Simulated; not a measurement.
# I6H6S4, a composed functional: a self-consistent calculation at fixed positions

Program: an electronic-structure code (development build), plane waves with its own PAW datasets. The cell is a known structure type with other elements put in, at an estimated volume. It was generated, and needn't be a real material.

## Input

Lengths are in Å, energies in eV and positions fractional. Keys for the starting density, mixing and convergence are left out.

```yaml
crystal:
  lattice:
    - [7.567438, 0.0, 0.0]
    - [0.0, 7.964272, 0.0]
    - [-1.003396, 0.0, 6.634665]
  atoms:
    - { symbol: I, position: [0.0629, 0.25, 0.3173] }
    - { symbol: I, position: [0.9371, 0.75, 0.6827] }
    - { symbol: H, position: [0.82, 0.25, 0.88] }
    - { symbol: H, position: [0.18, 0.75, 0.12] }
    - { symbol: S, position: [0.322, 0.25, 0.54] }
    - { symbol: S, position: [0.678, 0.75, 0.46] }
    - { symbol: I, position: [0.2439, 0.25, 0.8568] }
    - { symbol: I, position: [0.7561, 0.75, 0.1432] }
    - { symbol: S, position: [0.773, 0.25, 0.036] }
    - { symbol: S, position: [0.227, 0.75, 0.964] }
    - { symbol: I, position: [0.5, 0.0, 0.5] }
    - { symbol: I, position: [0.5, 0.5, 0.5] }
    - { symbol: H, position: [0.69, 0.13, 0.05] }
    - { symbol: H, position: [0.31, 0.63, 0.95] }
    - { symbol: H, position: [0.31, 0.87, 0.95] }
    - { symbol: H, position: [0.69, 0.37, 0.05] }
kpoints:
  mp_grid: { grid: [3, 3, 3], shift: [0.0, 0.0, 0.5] }
magnetization:
  spin_polarized: false
scf:
  occupations: { method: fermi_dirac }
  lower_state_search: "off"
hamiltonian:
  pseudopotentials: { kind: paw }
  xc: { exchange: { rpw86: 0.17, slater: 0.83 }, correlation: pbe }
basis:
  ecutwfc: 420
```

## Result

- Free energy: -47578.1177 eV per cell, -2973.6324 eV per atom (its zero depends on the PAW datasets)
- Energy extrapolated to zero smearing: -47578.0306 eV per cell
- Valence electrons: 132
- k-points at the start of the run: 10
- Spin: not polarised

Electrons near each atom are the smooth valence density's integral over a sphere (radii in Å: I 1.40, H 0.66, S 1.32). The spheres may overlap, only waves up to 11 Å⁻¹ are summed, and the values aren't ionic charges.

| Atom | Electrons |
|---|---|
| I 1 | 15.20 |
| I 2 | 15.20 |
| H 3 | 0.94 |
| H 4 | 0.94 |
| S 5 | 5.77 |
| S 6 | 5.77 |
| I 7 | 15.20 |
| I 8 | 15.20 |
| S 9 | 6.39 |
| S 10 | 6.39 |
| I 11 | 15.16 |
| I 12 | 15.16 |
| H 13 | 0.93 |
| H 14 | 0.93 |
| H 15 | 0.93 |
| H 16 | 0.93 |

Long-wave Fourier components of the smooth valence density, as its integral over the cell times exp(-iG·r), in electrons:

| h k l | d, Å | Re | Im |
|---|---|---|---|
| 1 0 0 | 7.482 | -4.79 | 0.00 |
| 0 0 1 | 6.635 | -19.4 | 0.00 |
| 1 1 0 | 5.453 | -35.2 | 0.00 |
| 1 -1 0 | 5.453 | 35.2 | 0.00 |
| 1 0 -1 | 5.380 | 6.49 | 0.00 |
| 0 1 1 | 5.098 | -2.95 | 0.00 |
| 0 1 -1 | 5.098 | 2.95 | 0.00 |
| 1 0 1 | 4.632 | 36.2 | 0.00 |
| 1 1 -1 | 4.458 | 26.9 | 0.00 |
| 1 -1 -1 | 4.458 | -26.9 | 0.00 |
| 1 1 1 | 4.004 | -16.1 | 0.00 |
| 1 -1 1 | 4.004 | 16.1 | 0.00 |
| 0 2 0 | 3.982 | -40.8 | 0.00 |
| 2 0 0 | 3.741 | 3.39 | 0.00 |

This state isn't known to be the ground state.
